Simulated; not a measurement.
# FB, a composed functional: a self-consistent calculation at fixed positions

Program: an electronic-structure code (development build), plane waves with its own PAW datasets. The cell is a known structure type with other elements put in, then strained and with its atoms displaced. It was generated, and needn't be a real material.

## Input

Lengths are in Å, energies in eV and positions fractional. Keys for the starting density, mixing and convergence are left out.

```yaml
crystal:
  lattice:
    - [0.037527, 1.854049, 1.818993]
    - [1.913397, -0.013356, 1.869876]
    - [1.861788, 1.853323, 0.038253]
  atoms:
    - { symbol: F, position: [0.039524, 0.026423, 0.887613] }
    - { symbol: B, position: [0.470862, 0.523225, 0.497425] }
kpoints:
  mp_grid: { grid: [8, 8, 8], shift: [0.0, 0.0, 0.5] }
magnetization:
  spin_polarized: false
scf:
  occupations: { method: fermi_dirac }
  lower_state_search: "off"
hamiltonian:
  pseudopotentials: { kind: paw }
  xc: { exchange: b88, correlation: pbe }
basis:
  ecutwfc: 420
```

## Result

- Free energy: -958.7887 eV per cell, -479.3943 eV per atom (its zero depends on the PAW datasets)
- Energy extrapolated to zero smearing: -958.7872 eV per cell
- Valence electrons: 10
- k-points at the start of the run: 256
- Spin: not polarised

Electrons near each atom are the smooth valence density's integral over a sphere (radii in Å: F 0.96, B 1.15). The spheres may overlap, only waves up to 11 Å⁻¹ are summed, and the values aren't ionic charges.

| Atom | Electrons |
|---|---|
| F 1 | 6.85 |
| B 2 | 2.98 |

Long-wave Fourier components of the smooth valence density, as its integral over the cell times exp(-iG·r), in electrons:

| h k l | d, Å | Re | Im |
|---|---|---|---|
| 0 1 0 | 2.182 | 3.55 | -0.59 |
| 1 1 1 | 2.161 | 3.42 | 1.12 |
| 1 0 0 | 2.103 | 3.45 | -1.01 |
| 0 0 1 | 2.102 | 2.64 | 2.49 |
| 0 1 1 | 1.867 | 3.48 | 1.99 |
| 1 0 1 | 1.860 | 3.61 | 1.75 |
| 1 1 0 | 1.824 | 3.58 | -1.53 |
| 1 2 1 | 1.337 | 2.17 | 0.29 |
| 1 -1 0 | 1.323 | 2.11 | -0.20 |
| 1 1 2 | 1.313 | 1.09 | 1.80 |
| 0 1 -1 | 1.307 | 1.29 | -1.62 |
| 2 1 1 | 1.298 | 2.02 | 0.07 |
| 1 0 -1 | 1.274 | 1.07 | -1.65 |
| 0 2 1 | 1.141 | 1.45 | 0.45 |

This state isn't known to be the ground state.
